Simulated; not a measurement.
# Ca2Au3SO8, r2SCAN: a self-consistent calculation at fixed positions

Program: an electronic-structure code (development build), plane waves with its own PAW datasets. The cell is a crystal's, with a point defect. It was generated, and needn't be a real material.

## Input

Lengths are in Å, energies in eV and positions fractional. Keys for the starting density, mixing and convergence are left out.

```yaml
crystal:
  lattice:
    - [0.008694, 5.810822, -0.000369]
    - [5.788005, 0.008694, 0.001996]
    - [2.896675, 2.910068, -4.873555]
  atoms:
    - { symbol: Ca, position: [0.383714, 0.122263, 0.747461] }
    - { symbol: Ca, position: [0.629325, 0.887285, 0.251871] }
    - { symbol: Au, position: [0.515208, 0.504213, 0.985178] }
    - { symbol: Au, position: [0.009054, 0.494351, 0.500166] }
    - { symbol: Au, position: [0.004589, 0.507178, 0.998064] }
    - { symbol: S, position: [0.01505, 0.006619, 0.477147] }
    - { symbol: O, position: [0.374906, 0.495095, 0.337647] }
    - { symbol: O, position: [0.986278, 0.285407, 0.852313] }
    - { symbol: O, position: [0.765188, 0.174504, 0.353663] }
    - { symbol: O, position: [0.665238, 0.857481, 0.847631] }
    - { symbol: O, position: [0.617972, 0.516879, 0.665247] }
    - { symbol: O, position: [0.011494, 0.70622, 0.164283] }
    - { symbol: O, position: [0.224088, 0.838199, 0.663528] }
    - { symbol: O, position: [0.32317, 0.124994, 0.156254] }
kpoints:
  mp_grid: { grid: [4, 4, 4], shift: [0.0, 0.0, 0.0] }
magnetization:
  spin_polarized: false
scf:
  occupations: { method: tetrahedron }
  lower_state_search: "off"
hamiltonian:
  pseudopotentials: { kind: paw }
  xc: r2scan
basis:
  ecutwfc: 500
```

## Result

- Free energy: -48581.8881 eV per cell, -3470.1349 eV per atom (its zero depends on the PAW datasets)
- Valence electrons: 131
- k-points at the start of the run: 36
- Spin: not polarised

Electrons near each atom are the smooth valence density's integral over a sphere (radii in Å: Ca 1.40, Au 1.40, S 1.32, O 0.95). The spheres may overlap, only waves up to 11 Å⁻¹ are summed, and the values aren't ionic charges.

| Atom | Electrons |
|---|---|
| Ca 1 | 8.62 |
| Ca 2 | 8.57 |
| Au 3 | 18.90 |
| Au 4 | 18.54 |
| Au 5 | 18.69 |
| S 6 | 5.48 |
| O 7 | 5.80 |
| O 8 | 5.81 |
| O 9 | 5.70 |
| O 10 | 5.77 |
| O 11 | 5.84 |
| O 12 | 5.83 |
| O 13 | 5.73 |
| O 14 | 5.76 |

Long-wave Fourier components of the smooth valence density, as its integral over the cell times exp(-iG·r), in electrons:

| h k l | d, Å | Re | Im |
|---|---|---|---|
| 1 0 1 | 4.992 | -8.52 | -0.65 |
| 1 0 0 | 4.991 | 7.90 | -0.01 |
| 0 1 0 | 4.978 | -31.9 | 0.60 |
| 0 1 1 | 4.975 | -10.6 | -0.15 |
| 0 0 1 | 4.874 | 11.5 | 1.09 |
| 1 1 1 | 4.107 | 12.0 | -0.67 |
| 1 -1 0 | 4.095 | -11.6 | -0.18 |
| 1 1 0 | 3.141 | -16.9 | -0.84 |
| 1 1 2 | 3.140 | -2.80 | 1.65 |
| 1 -1 1 | 3.136 | 16.9 | -0.42 |
| 1 -1 -1 | 3.134 | 2.93 | -2.96 |
| 2 0 1 | 2.905 | 18.6 | 1.05 |
| 0 2 1 | 2.894 | -2.24 | -1.89 |
| 1 0 2 | 2.836 | 11.2 | -0.59 |

This state isn't known to be the ground state.
